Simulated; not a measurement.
# Rh3Cr3Te3, a composed functional: a self-consistent calculation at fixed positions

Program: an electronic-structure code (development build), plane waves with its own PAW datasets. The cell is a known structure type with other elements put in, then strained and with its atoms displaced. It was generated, and needn't be a real material.

## Input

Lengths are in Å, energies in eV and positions fractional. Keys for the starting density, mixing and convergence are left out.

```yaml
crystal:
  lattice:
    - [6.866132, -0.040147, 0.024897]
    - [-3.467835, 5.986319, -0.039783]
    - [0.0145, -0.018382, 3.967419]
  atoms:
    - { symbol: Rh, position: [0.259572, 0.994014, 0.994325] }
    - { symbol: Rh, position: [0.742646, 0.746459, 0.999929] }
    - { symbol: Rh, position: [0.000845, 0.263331, 0.996332] }
    - { symbol: Cr, position: [0.590599, 0.001263, 0.498319] }
    - { symbol: Cr, position: [0.411243, 0.417611, 0.493558] }
    - { symbol: Cr, position: [0.000914, 0.584497, 0.502316] }
    - { symbol: Te, position: [0.006806, 0.998228, 0.487118] }
    - { symbol: Te, position: [0.333878, 0.671536, 0.006964] }
    - { symbol: Te, position: [0.668055, 0.340307, 0.99818] }
kpoints:
  mp_grid: { grid: [3, 3, 5], shift: [0.0, 0.0, 0.5] }
magnetization:
  spin_polarized: false
scf:
  occupations: { method: fermi_dirac }
  lower_state_search: "off"
hamiltonian:
  pseudopotentials: { kind: paw }
  xc: { exchange: b88, correlation: lda }
basis:
  ecutwfc: 420
```

## Result

- Free energy: -50816.1265 eV per cell, -5646.2363 eV per atom (its zero depends on the PAW datasets)
- Energy extrapolated to zero smearing: -50815.8243 eV per cell
- Valence electrons: 141
- k-points at the start of the run: 23
- Spin: not polarised

Electrons near each atom are the smooth valence density's integral over a sphere (radii in Å: Rh 1.40, Cr 1.40, Te 1.40). The spheres may overlap, only waves up to 11 Å⁻¹ are summed, and the values aren't ionic charges.

| Atom | Electrons |
|---|---|
| Rh 1 | 16.45 |
| Rh 2 | 16.42 |
| Rh 3 | 16.38 |
| Cr 4 | 13.05 |
| Cr 5 | 13.06 |
| Cr 6 | 13.09 |
| Te 7 | 14.38 |
| Te 8 | 14.41 |
| Te 9 | 14.36 |

Long-wave Fourier components of the smooth valence density, as its integral over the cell times exp(-iG·r), in electrons:

| h k l | d, Å | Re | Im |
|---|---|---|---|
| 1 -1 0 | 5.981 | 3.56 | 0.12 |
| 0 1 0 | 5.966 | 4.15 | 1.32 |
| 1 0 0 | 5.921 | 4.86 | -0.52 |
| 0 0 1 | 3.967 | 17.5 | -0.94 |
| 1 -2 0 | 3.459 | 5.13 | -6.09 |
| 2 -1 0 | 3.433 | 4.73 | 5.20 |
| 1 1 0 | 3.424 | 5.48 | -6.13 |
| 1 -1 1 | 3.323 | -2.79 | -1.35 |
| 0 1 -1 | 3.317 | -3.20 | 0.87 |
| 1 0 1 | 3.298 | -3.22 | 0.59 |
| 1 0 -1 | 3.293 | -2.69 | 0.24 |
| 1 -1 -1 | 3.290 | -4.22 | 0.95 |
| 0 1 1 | 3.290 | -2.23 | 0.55 |
| 2 -2 0 | 2.990 | 7.45 | -0.23 |

This state isn't known to be the ground state.
